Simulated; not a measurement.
# O6V4, PBEsol +U: a self-consistent calculation at fixed positions

Program: an electronic-structure code (development build), plane waves with its own PAW datasets. The cell is strained, with displaced atoms. It was generated, and needn't be a real material.

## Input

Lengths are in Å, energies in eV and positions fractional. Keys for the starting density, mixing and convergence are left out.

```yaml
crystal:
  lattice:
    - [4.37212408, 2.54113208, 0.00739687]
    - [4.36716274, -2.53260198, 0.00750425]
    - [5.65364451, 0.00562593, -4.73338979]
  atoms:
    - { symbol: O, position: [0.190062, 0.50445147, 0.24796051] }
    - { symbol: O, position: [0.49345863, 0.81758338, 0.25037862] }
    - { symbol: O, position: [0.80903641, 0.49282786, 0.75474458] }
    - { symbol: O, position: [0.50726829, 0.18464179, 0.74909098] }
    - { symbol: O, position: [0.18771149, 0.81539651, 0.74903974] }
    - { symbol: O, position: [0.80978208, 0.19220734, 0.2464779] }
    - { symbol: V, position: [0.76026454, 0.78235349, 0.95302433], spin: 2.0 }
    - { symbol: V, position: [0.22740132, 0.22550455, 0.5399713], spin: 2.0 }
    - { symbol: V, position: [0.21883887, 0.21887157, 0.05258703], spin: 2.0 }
    - { symbol: V, position: [0.76180342, 0.77088895, 0.46583428], spin: 2.0 }
kpoints:
  mp_grid: { grid: [5, 5, 4], shift: [0.0, 0.5, 0.0] }
magnetization:
  spin_polarized: true
scf:
  occupations: { method: gaussian, width: 0.0371 }
hamiltonian:
  pseudopotentials: { kind: paw }
  xc: pbesol
  hubbard:
    projectors: all-electron-ortho-atomic
    sites: [{ species: V, l: d, u_eff: 6.82 }]
    double_counting: amf
basis:
  ecutwfc: 420
```

## Result

- Free energy: -14912.6967 eV per cell, -1491.2697 eV per atom (its zero depends on the PAW datasets)
- Energy extrapolated to zero smearing: -14912.6967 eV per cell
- Valence electrons: 88
- k-points at the start of the run: 51
- Spin: collinear
- Total spin moment of the cell: about 0.0 μB

Electrons near each atom are the smooth valence density's integral over a sphere (radii in Å: O 0.95, V 1.40). The spheres may overlap, only waves up to 11 Å⁻¹ are summed, and the values aren't ionic charges. The spin moments are the program's own, from other spheres that don't overlap.

| Atom | Electrons | Spin moment, μB |
|---|---|---|
| O 1 | 5.75 | 0.03 |
| O 2 | 5.74 | -0.03 |
| O 3 | 5.74 | -0.02 |
| O 4 | 5.74 | 0.03 |
| O 5 | 6.17 | -0.01 |
| O 6 | 6.20 | 0.01 |
| V 7 | 13.95 | -0.02 |
| V 8 | 14.27 | 0.02 |
| V 9 | 14.16 | 0.02 |
| V 10 | 13.99 | -0.02 |

Long-wave Fourier components of the smooth valence density, as its integral over the cell times exp(-iG·r), in electrons:

| h k l | d, Å | Re | Im |
|---|---|---|---|
| 0 0 1 | 4.743 | -0.19 | 0.03 |
| 1 1 1 | 4.220 | 0.20 | -0.23 |
| 1 0 1 | 4.173 | -1.67 | 0.13 |
| 0 1 1 | 4.167 | -0.19 | 0.10 |
| 1 0 0 | 3.769 | 1.85 | 0.26 |
| 0 1 0 | 3.764 | 4.27 | -0.20 |
| 1 1 2 | 3.660 | -38.7 | -0.80 |
| 1 1 0 | 2.811 | -27.7 | -1.77 |
| 1 0 2 | 2.739 | -10.8 | -0.27 |
| 0 1 2 | 2.737 | -9.72 | 0.28 |
| 1 -1 0 | 2.537 | 16.6 | 1.15 |
| 2 1 2 | 2.527 | -7.41 | 0.29 |
| 1 2 2 | 2.523 | -9.04 | 0.17 |
| 1 0 -1 | 2.409 | 1.60 | 0.39 |

This state isn't known to be the ground state.
